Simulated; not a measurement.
# TiF4, LDA with spin-orbit coupling: a self-consistent calculation at fixed positions

Program: an electronic-structure code (development build), plane waves with its own PAW datasets. The cell is a known structure type with other elements put in, at an estimated volume. It was generated, and needn't be a real material.

## Input

Lengths are in Å, energies in eV and positions fractional. Keys for the starting density, mixing and convergence are left out.

```yaml
crystal:
  lattice:
    - [0.0, 3.87574, 0.0]
    - [3.87574, 0.0, 0.0]
    - [1.93787, 1.93787, -3.794397]
  atoms:
    - { symbol: Ti, position: [0.0, 0.0, 0.0], spin: 1, spin_axis: [0.41402, 0.41402, -0.81066] }
    - { symbol: F, position: [0.237, 0.237, 0.526] }
    - { symbol: F, position: [0.763, 0.763, 0.474] }
    - { symbol: F, position: [0.5, 0.0, 0.0] }
    - { symbol: F, position: [0.0, 0.5, 0.0] }
kpoints:
  mp_grid: { grid: [5, 5, 5], shift: [0.0, 0.0, 0.5] }
magnetization:
  noncollinear: true
  spin_orbit: true
scf:
  occupations: { method: methfessel_paxton, width: 0.1241 }
hamiltonian:
  pseudopotentials: { kind: paw_fr }
  xc: lda
basis:
  ecutwfc: 420
```

## Result

- Free energy: -5630.7181 eV per cell, -1126.1436 eV per atom (its zero depends on the PAW datasets)
- Energy extrapolated to zero smearing: -5630.7181 eV per cell
- Valence electrons: 40
- k-points at the start of the run: 39
- Spin: spinor wavefunctions, with every site's spin moment under 0.01 μB

Electrons near each atom are the smooth valence density's integral over a sphere (radii in Å: Ti 1.40, F 0.96). The spheres may overlap, only waves up to 11 Å⁻¹ are summed, and the values aren't ionic charges.

| Atom | Electrons |
|---|---|
| Ti 1 | 12.28 |
| F 2 | 6.68 |
| F 3 | 6.68 |
| F 4 | 6.72 |
| F 5 | 6.72 |

Long-wave Fourier components of the smooth valence density, as the integral over the cell of the density times exp(-iG·r), in electrons:

| h k l | d, Å | Re | Im |
|---|---|---|---|
| 0 0 1 | 3.794 | 8.22 | 0.00 |
| 0 1 0 | 3.452 | 8.72 | 0.00 |
| 1 0 0 | 3.452 | 8.72 | 0.00 |
| 0 1 1 | 3.452 | 8.72 | 0.00 |
| 1 0 1 | 3.452 | 8.72 | 0.00 |
| 1 1 1 | 2.741 | 6.61 | 0.00 |
| 1 -1 0 | 2.741 | 6.61 | 0.00 |
| 1 1 0 | 2.222 | -12.1 | 0.00 |
| 1 1 2 | 2.222 | -12.1 | 0.00 |
| 1 -1 1 | 2.222 | -12.1 | 0.00 |
| 1 -1 -1 | 2.222 | -12.1 | 0.00 |
| 0 1 -1 | 2.118 | 2.94 | 0.00 |
| 1 0 -1 | 2.118 | 2.94 | 0.00 |
| 0 1 2 | 2.118 | 2.94 | 0.00 |

This state isn't known to be the ground state.
